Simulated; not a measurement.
# H4PtHo2, PBE +U: a self-consistent calculation at fixed positions

Program: an electronic-structure code (development build), plane waves with its own PAW datasets. The cell is a known structure type with other elements put in, at an estimated volume. It was generated, and needn't be a real material.

## Input

Lengths are in Å, energies in eV and positions fractional. Keys for the starting density, mixing and convergence are left out.

```yaml
crystal:
  lattice:
    - [-2.76127961, 2.76127961, 3.56294097]
    - [2.76127961, -2.76127961, 3.56294097]
    - [2.76127961, 2.76127961, -3.56294097]
  atoms:
    - { symbol: H, position: [0.214, 0.214, 0.428], spin: 0.0 }
    - { symbol: H, position: [0.214, 0.786, 0.0], spin: 0.0 }
    - { symbol: H, position: [0.786, 0.786, 0.572], spin: 0.0 }
    - { symbol: H, position: [0.786, 0.214, 0.0], spin: 0.0 }
    - { symbol: Pt, position: [0.0, 0.0, 0.0], spin: 0.0 }
    - { symbol: Ho, position: [0.75, 0.25, 0.5], spin: 4.0 }
    - { symbol: Ho, position: [0.25, 0.75, 0.5], spin: -4.0 }
kpoints:
  mp_grid: { grid: [4, 4, 5], shift: [0.5, 0.5, 0.0] }
magnetization:
  spin_polarized: true
scf:
  occupations: { method: fermi_dirac }
hamiltonian:
  pseudopotentials: { kind: paw }
  xc: pbe
  hubbard:
    projectors: all-electron-ortho-atomic
    sites: [{ species: Ho, l: f, u_eff: 3.59 }]
basis:
  ecutwfc: 420
```

## Result

- Free energy: -35227.4692 eV per cell, -5032.4956 eV per atom (its zero depends on the PAW datasets)
- Energy extrapolated to zero smearing: -35227.4212 eV per cell
- Valence electrons: 64
- k-points at the start of the run: 40 (the crystal's symmetry wasn't imposed)
- Spin: collinear
- Total spin moment of the cell: about 0.0 μB

Electrons near each atom are the smooth valence density's integral over a sphere (radii in Å: H 0.66, Pt 1.40, Ho 1.40). The spheres may overlap, only waves up to 11 Å⁻¹ are summed, and the values aren't ionic charges. The spin moments are the program's own, from other spheres that don't overlap.

| Atom | Electrons | Spin moment, μB |
|---|---|---|
| H 1 | 0.69 | 0.00 |
| H 2 | 0.69 | 0.00 |
| H 3 | 0.69 | 0.00 |
| H 4 | 0.69 | 0.00 |
| Pt 5 | 17.36 | 0.00 |
| Ho 6 | 18.92 | 3.06 |
| Ho 7 | 18.92 | -3.06 |

Long-wave Fourier components of the smooth valence density, as its integral over the cell times exp(-iG·r), in electrons:

| h k l | d, Å | Re | Im |
|---|---|---|---|
| 1 0 -1 | 4.365 | 14.7 | 0.00 |
| 0 1 0 | 4.365 | 14.7 | 0.00 |
| 0 1 -1 | 4.365 | 14.7 | 0.00 |
| 1 0 0 | 4.365 | 14.7 | 0.00 |
| 1 -1 0 | 3.905 | -18.0 | 0.00 |
| 0 0 1 | 3.905 | -18.0 | 0.00 |
| 1 1 -1 | 3.563 | -14.9 | 0.00 |
| 1 -1 -1 | 2.761 | 33.6 | 0.00 |
| 1 -1 1 | 2.761 | 33.6 | 0.00 |
| 0 2 -1 | 2.632 | 34.4 | 0.00 |
| 1 1 0 | 2.632 | 34.4 | 0.00 |
| 1 1 -2 | 2.632 | 34.4 | 0.00 |
| 2 0 -1 | 2.632 | 34.4 | 0.00 |
| 2 -1 -1 | 2.334 | 7.53 | 0.00 |

This state isn't known to be the ground state. An open f shell has many self-consistent states, and a run often ends in a higher one.
